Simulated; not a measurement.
# Mn3Rh3As3Mg2Br4, a composed functional: a self-consistent calculation at fixed positions

Program: an electronic-structure code (development build), plane waves with its own PAW datasets. The cell is a stack of two films. It was generated, and needn't be a real material.

## Input

Lengths are in Å, energies in eV and positions fractional. Keys for the starting density, mixing and convergence are left out.

```yaml
crystal:
  lattice:
    - [3.634309, 0.022232, -0.039504]
    - [0.960232, 7.043078, -0.012658]
    - [-0.127767, -0.004767, 12.632988]
  atoms:
    - { symbol: Mn, position: [0.955979, 0.737275, 0.245972] }
    - { symbol: Mn, position: [0.949205, 0.363485, 0.050697] }
    - { symbol: Mn, position: [0.945349, 0.231775, 0.312778] }
    - { symbol: Rh, position: [0.405751, 0.573571, 0.36333] }
    - { symbol: Rh, position: [0.485768, 0.688783, 0.05919] }
    - { symbol: Rh, position: [0.40462, 0.096651, 0.176814] }
    - { symbol: As, position: [0.906158, 0.957993, 0.050151] }
    - { symbol: As, position: [0.405519, 0.443795, 0.202515] }
    - { symbol: As, position: [0.445667, 0.936823, 0.346916] }
    - { symbol: Mg, position: [0.004106, 0.780777, 0.560533] }
    - { symbol: Mg, position: [0.405426, 0.006581, 0.83601] }
    - { symbol: Br, position: [0.681566, 0.542062, 0.548437] }
    - { symbol: Br, position: [0.061147, 0.736634, 0.819337] }
    - { symbol: Br, position: [0.419608, 0.040075, 0.61315] }
    - { symbol: Br, position: [0.858619, 0.274905, 0.861428] }
kpoints:
  mp_grid: { grid: [5, 3, 2], shift: [0.0, 0.0, 0.0] }
magnetization:
  spin_polarized: false
scf:
  occupations: { method: fermi_dirac }
  lower_state_search: "off"
hamiltonian:
  pseudopotentials: { kind: paw }
  xc: { exchange: rpw86, correlation: pbe }
basis:
  ecutwfc: 420
```

## Result

- Free energy: -60914.0217 eV per cell, -4060.9348 eV per atom (its zero depends on the PAW datasets)
- Energy extrapolated to zero smearing: -60913.6087 eV per cell
- Valence electrons: 189
- k-points at the start of the run: 16
- Spin: not polarised

Electrons near each atom are the smooth valence density's integral over a sphere (radii in Å: Mn 1.40, Rh 1.40, As 1.40, Mg 1.40, Br 1.40). The spheres may overlap, only waves up to 11 Å⁻¹ are summed, and the values aren't ionic charges.

| Atom | Electrons |
|---|---|
| Mn 1 | 14.42 |
| Mn 2 | 14.17 |
| Mn 3 | 14.18 |
| Rh 4 | 16.45 |
| Rh 5 | 16.07 |
| Rh 6 | 16.35 |
| As 7 | 14.05 |
| As 8 | 14.49 |
| As 9 | 14.15 |
| Mg 10 | 9.11 |
| Mg 11 | 8.92 |
| Br 12 | 6.26 |
| Br 13 | 6.12 |
| Br 14 | 6.12 |
| Br 15 | 6.15 |

Long-wave Fourier components of the smooth valence density, as its integral over the cell times exp(-iG·r), in electrons:

| h k l | d, Å | Re | Im |
|---|---|---|---|
| 0 0 1 | 12.631 | 22.1 | -67.1 |
| 0 1 0 | 7.037 | 6.86 | 14.8 |
| 0 0 2 | 6.315 | -14.4 | -6.55 |
| 0 1 -1 | 6.149 | 6.81 | -20.6 |
| 0 1 1 | 6.146 | 2.71 | 0.33 |
| 0 1 -2 | 4.702 | -7.14 | 9.44 |
| 0 1 2 | 4.699 | -4.21 | 12.5 |
| 0 0 3 | 4.210 | 11.0 | 1.12 |
| 0 1 -3 | 3.614 | -5.23 | 3.20 |
| 0 1 3 | 3.612 | -0.56 | 6.12 |
| 1 0 0 | 3.597 | -7.83 | -9.33 |
| 0 2 0 | 3.518 | 4.35 | -2.83 |
| 1 0 -1 | 3.479 | 13.8 | -4.82 |
| 1 0 1 | 3.441 | -1.93 | 16.5 |

This state isn't known to be the ground state.
